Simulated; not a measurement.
# Zr8Sb8Te8, a composed functional: a self-consistent calculation at fixed positions

Program: an electronic-structure code (development build), plane waves with its own PAW datasets. The cell is disordered. It was generated, and needn't be a real material.

## Input

Lengths are in Å, energies in eV and positions fractional. Keys for the starting density, mixing and convergence are left out.

```yaml
crystal:
  lattice:
    - [7.503952, 1.242489, -0.010558]
    - [0.478254, 8.295934, 0.811285]
    - [-0.174694, 0.107428, 10.037671]
  atoms:
    - { symbol: Zr, position: [0.174039, 0.543797, 0.389867] }
    - { symbol: Zr, position: [0.624856, 0.045696, 0.486902] }
    - { symbol: Zr, position: [0.537875, 0.781309, 0.919945] }
    - { symbol: Zr, position: [0.87725, 0.882119, 0.757222] }
    - { symbol: Zr, position: [0.758127, 0.03735, 0.036688] }
    - { symbol: Zr, position: [0.246194, 0.141129, 0.9004] }
    - { symbol: Zr, position: [0.785307, 0.650223, 0.206551] }
    - { symbol: Zr, position: [0.286405, 0.725797, 0.666976] }
    - { symbol: Sb, position: [0.147527, 0.319899, 0.148874] }
    - { symbol: Sb, position: [0.740838, 0.266431, 0.254719] }
    - { symbol: Sb, position: [0.417808, 0.570023, 0.153892] }
    - { symbol: Sb, position: [0.48429, 0.721727, 0.404412] }
    - { symbol: Sb, position: [0.02516, 0.133893, 0.542467] }
    - { symbol: Sb, position: [0.963795, 0.903853, 0.342086] }
    - { symbol: Sb, position: [0.713996, 0.249643, 0.764821] }
    - { symbol: Sb, position: [0.32839, 0.276785, 0.619428] }
    - { symbol: Te, position: [0.829641, 0.684537, 0.527145] }
    - { symbol: Te, position: [0.690437, 0.403682, 0.499036] }
    - { symbol: Te, position: [0.057485, 0.624695, 0.985204] }
    - { symbol: Te, position: [0.993682, 0.422039, 0.721785] }
    - { symbol: Te, position: [0.270582, 0.043518, 0.340388] }
    - { symbol: Te, position: [0.753309, 0.423321, 0.991734] }
    - { symbol: Te, position: [0.166007, 0.876929, 0.109319] }
    - { symbol: Te, position: [0.392566, 0.45386, 0.901338] }
kpoints:
  mp_grid: { grid: [3, 3, 2], shift: [0.5, 0.0, 0.0] }
magnetization:
  spin_polarized: false
scf:
  occupations: { method: fermi_dirac, width: 0.0941 }
  lower_state_search: "off"
hamiltonian:
  pseudopotentials: { kind: paw }
  xc: { exchange: pbe, correlation: pbe }
basis:
  ecutwfc: 420
```

## Result

- Free energy: -141175.7028 eV per cell, -5882.3210 eV per atom (its zero depends on the PAW datasets)
- Energy extrapolated to zero smearing: -141175.3761 eV per cell
- Valence electrons: 344
- k-points at the start of the run: 10
- Spin: not polarised

Electrons near each atom are the smooth valence density's integral over a sphere (radii in Å: Zr 1.40, Sb 1.40, Te 1.40). The spheres may overlap, only waves up to 11 Å⁻¹ are summed, and the values aren't ionic charges.

| Atom | Electrons |
|---|---|
| Zr 1 | 9.93 |
| Zr 2 | 9.95 |
| Zr 3 | 9.90 |
| Zr 4 | 9.92 |
| Zr 5 | 9.87 |
| Zr 6 | 9.85 |
| Zr 7 | 9.95 |
| Zr 8 | 9.82 |
| Sb 9 | 13.15 |
| Sb 10 | 13.19 |
| Sb 11 | 13.28 |
| Sb 12 | 13.31 |
| Sb 13 | 13.14 |
| Sb 14 | 13.30 |
| Sb 15 | 13.21 |
| Sb 16 | 13.20 |
| Te 17 | 14.31 |
| Te 18 | 14.27 |
| Te 19 | 14.25 |
| Te 20 | 14.22 |
| Te 21 | 14.26 |
| Te 22 | 14.27 |
| Te 23 | 14.21 |
| Te 24 | 14.26 |

Long-wave Fourier components of the smooth valence density, as its integral over the cell times exp(-iG·r), in electrons:

| h k l | d, Å | Re | Im |
|---|---|---|---|
| 0 0 1 | 9.974 | -4.85 | -12.2 |
| 0 1 0 | 8.095 | -28.2 | -6.51 |
| 1 0 0 | 7.416 | 18.6 | 4.99 |
| 0 1 1 | 6.665 | 1.78 | -7.71 |
| 1 1 0 | 6.195 | 22.4 | -5.68 |
| 1 0 -1 | 6.073 | 5.82 | -12.5 |
| 0 1 -1 | 5.963 | -41.8 | 15.5 |
| 1 0 1 | 5.837 | -8.96 | -13.0 |
| 1 1 1 | 5.390 | -5.84 | -6.16 |
| 1 1 -1 | 5.144 | 24.1 | 25.4 |
| 0 0 2 | 4.987 | 23.5 | 1.36 |
| 1 -1 0 | 4.949 | 6.23 | -6.65 |
| 1 -1 -1 | 4.614 | -1.80 | 13.3 |
| 0 1 2 | 4.478 | -20.2 | 27.3 |

This state isn't known to be the ground state.
